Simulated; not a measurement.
# Cd2In4S8, a composed functional: a self-consistent calculation at fixed positions

Program: an electronic-structure code (development build), plane waves with its own PAW datasets. The cell is a slab in vacuum. It was generated, and needn't be a real material.

## Input

Lengths are in Å, energies in eV and positions fractional. Keys for the starting density, mixing and convergence are left out.

```yaml
crystal:
  lattice:
    - [7.769483, 0.0, 0.0]
    - [-3.8828, 6.735711, 0.0]
    - [0.0, 0.0, 22.02131018]
  atoms:
    - { symbol: Cd, position: [0.90596, 0.084839, 0.4357431] }
    - { symbol: Cd, position: [0.581985, 0.415108, 0.50436571] }
    - { symbol: In, position: [0.577808, 0.925094, 0.61401025] }
    - { symbol: In, position: [0.089, 0.436674, 0.60980855] }
    - { symbol: In, position: [0.072831, 0.927319, 0.61188987] }
    - { symbol: In, position: [0.234692, 0.756934, 0.4661267] }
    - { symbol: S, position: [0.934724, 0.596873, 0.54355623] }
    - { symbol: S, position: [0.089027, 0.454639, 0.39241466] }
    - { symbol: S, position: [0.405446, 0.606849, 0.54359918] }
    - { symbol: S, position: [0.920907, 0.096397, 0.55016532] }
    - { symbol: S, position: [0.394203, 0.066229, 0.54229558] }
    - { symbol: S, position: [0.554515, 0.919246, 0.39278693] }
    - { symbol: S, position: [0.578252, 0.42211, 0.38598975] }
    - { symbol: S, position: [0.084704, 0.913591, 0.39323469] }
kpoints:
  mp_grid: { grid: [3, 3, 1], shift: [0.0, 0.5, 0.0] }
magnetization:
  spin_polarized: false
scf:
  occupations: { method: fermi_dirac }
  lower_state_search: "off"
hamiltonian:
  pseudopotentials: { kind: paw }
  xc: { exchange: r2scan, correlation: pbe }
efield:
  axis: 3
  dipole_correction: true
basis:
  ecutwfc: 500
```

## Result

- Free energy: -46227.5496 eV per cell, -3301.9678 eV per atom (its zero depends on the PAW datasets)
- Energy extrapolated to zero smearing: -46227.2710 eV per cell
- Valence electrons: 140
- k-points at the start of the run: 5
- Spin: not polarised

Electrons near each atom are the smooth valence density's integral over a sphere (radii in Å: Cd 1.40, In 1.40, S 1.32). The spheres may overlap, only waves up to 11 Å⁻¹ are summed, and the values aren't ionic charges.

| Atom | Electrons |
|---|---|
| Cd 1 | 18.67 |
| Cd 2 | 18.67 |
| In 3 | 11.27 |
| In 4 | 11.31 |
| In 5 | 11.30 |
| In 6 | 11.28 |
| S 7 | 5.37 |
| S 8 | 5.02 |
| S 9 | 5.33 |
| S 10 | 5.36 |
| S 11 | 5.35 |
| S 12 | 5.03 |
| S 13 | 4.84 |
| S 14 | 5.06 |

Long-wave Fourier components of the smooth valence density, as its integral over the cell times exp(-iG·r), in electrons:

| h k l | d, Å | Re | Im |
|---|---|---|---|
| 0 0 1 | 22.021 | -121 | 6.40 |
| 0 0 2 | 11.011 | 73.3 | -8.36 |
| 0 0 3 | 7.340 | -20.5 | 4.36 |
| 0 1 0 | 6.736 | 10.5 | 1.07 |
| 1 0 0 | 6.731 | 10.4 | -0.66 |
| 1 -1 0 | 6.729 | -3.20 | 8.11 |
| 0 1 1 | 6.441 | -11.1 | 0.96 |
| 0 1 -1 | 6.441 | -2.54 | -0.53 |
| 1 0 1 | 6.437 | -2.62 | 0.13 |
| 1 0 -1 | 6.437 | -11.6 | -0.78 |
| 1 -1 1 | 6.436 | 0.93 | -8.52 |
| 1 -1 -1 | 6.436 | 2.55 | -1.01 |
| 0 1 2 | 5.746 | 3.69 | -1.74 |
| 0 1 -2 | 5.746 | -8.76 | -4.61 |

This state isn't known to be the ground state.
